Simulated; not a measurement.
# B4La2Ni5, a composed functional: a self-consistent calculation at fixed positions

Program: an electronic-structure code (development build), plane waves with its own PAW datasets. The cell is a slab in vacuum. It was generated, and needn't be a real material.

## Input

Lengths are in Å, energies in eV and positions fractional. Keys for the starting density, mixing and convergence are left out.

```yaml
crystal:
  lattice:
    - [5.479778, 0.0, 0.0]
    - [-2.150863, -4.496463, 0.0]
    - [0.0, 0.0, 14.438043]
  atoms:
    - { symbol: B, position: [0.654138, 0.105507, 0.101463] }
    - { symbol: B, position: [0.523257, 0.556798, 0.225026] }
    - { symbol: La, position: [0.814342, 0.693034, 0.030518] }
    - { symbol: La, position: [0.356798, 0.947487, 0.293804] }
    - { symbol: Ni, position: [0.339676, 0.208323, 0.116742] }
    - { symbol: Ni, position: [0.821276, 0.942713, 0.210106] }
    - { symbol: Ni, position: [0.833899, 0.446551, 0.210131] }
    - { symbol: Ni, position: [0.331616, 0.703967, 0.112493] }
    - { symbol: Ni, position: [0.688395, 0.647434, 0.35409] }
    - { symbol: B, position: [0.163436, 0.369256, 0.21593] }
    - { symbol: B, position: [0.996159, 0.283002, 0.102525] }
kpoints:
  mp_grid: { grid: [4, 4, 1], shift: [0.0, 0.0, 0.0] }
magnetization:
  spin_polarized: false
scf:
  occupations: { method: fermi_dirac }
  lower_state_search: "off"
hamiltonian:
  pseudopotentials: { kind: paw }
  xc: { exchange: pbe, correlation: none }
basis:
  ecutwfc: 420
```

## Result

- Free energy: -41952.6140 eV per cell, -3813.8740 eV per atom (its zero depends on the PAW datasets)
- Energy extrapolated to zero smearing: -41952.5012 eV per cell
- Valence electrons: 124
- k-points at the start of the run: 10
- Spin: not polarised

Electrons near each atom are the smooth valence density's integral over a sphere (radii in Å: B 1.15, La 1.40, Ni 1.38). The spheres may overlap, only waves up to 11 Å⁻¹ are summed, and the values aren't ionic charges.

| Atom | Electrons |
|---|---|
| B 1 | 3.13 |
| B 2 | 3.25 |
| La 3 | 8.23 |
| La 4 | 8.26 |
| Ni 5 | 18.13 |
| Ni 6 | 18.24 |
| Ni 7 | 18.23 |
| Ni 8 | 18.09 |
| Ni 9 | 17.49 |
| B 10 | 3.20 |
| B 11 | 3.22 |

Long-wave Fourier components of the smooth valence density, as its integral over the cell times exp(-iG·r), in electrons:

| h k l | d, Å | Re | Im |
|---|---|---|---|
| 0 0 1 | 14.438 | 37.8 | -93.2 |
| 0 0 2 | 7.219 | -32.6 | -39.6 |
| 1 0 0 | 4.943 | -9.31 | 16.9 |
| 0 0 3 | 4.813 | -17.4 | -8.80 |
| 1 0 1 | 4.677 | 16.1 | -8.67 |
| 1 0 -1 | 4.677 | -17.1 | -18.9 |
| 0 1 0 | 4.497 | -8.24 | 16.8 |
| 1 -1 0 | 4.404 | 13.6 | -6.26 |
| 0 1 1 | 4.293 | 12.2 | 0.08 |
| 0 1 -1 | 4.293 | -8.33 | -9.88 |
| 1 -1 1 | 4.213 | -8.47 | -6.51 |
| 1 -1 -1 | 4.213 | -2.36 | 10.1 |
| 1 0 2 | 4.079 | -27.6 | -20.3 |
| 1 0 -2 | 4.079 | 14.6 | -19.5 |

This state isn't known to be the ground state.
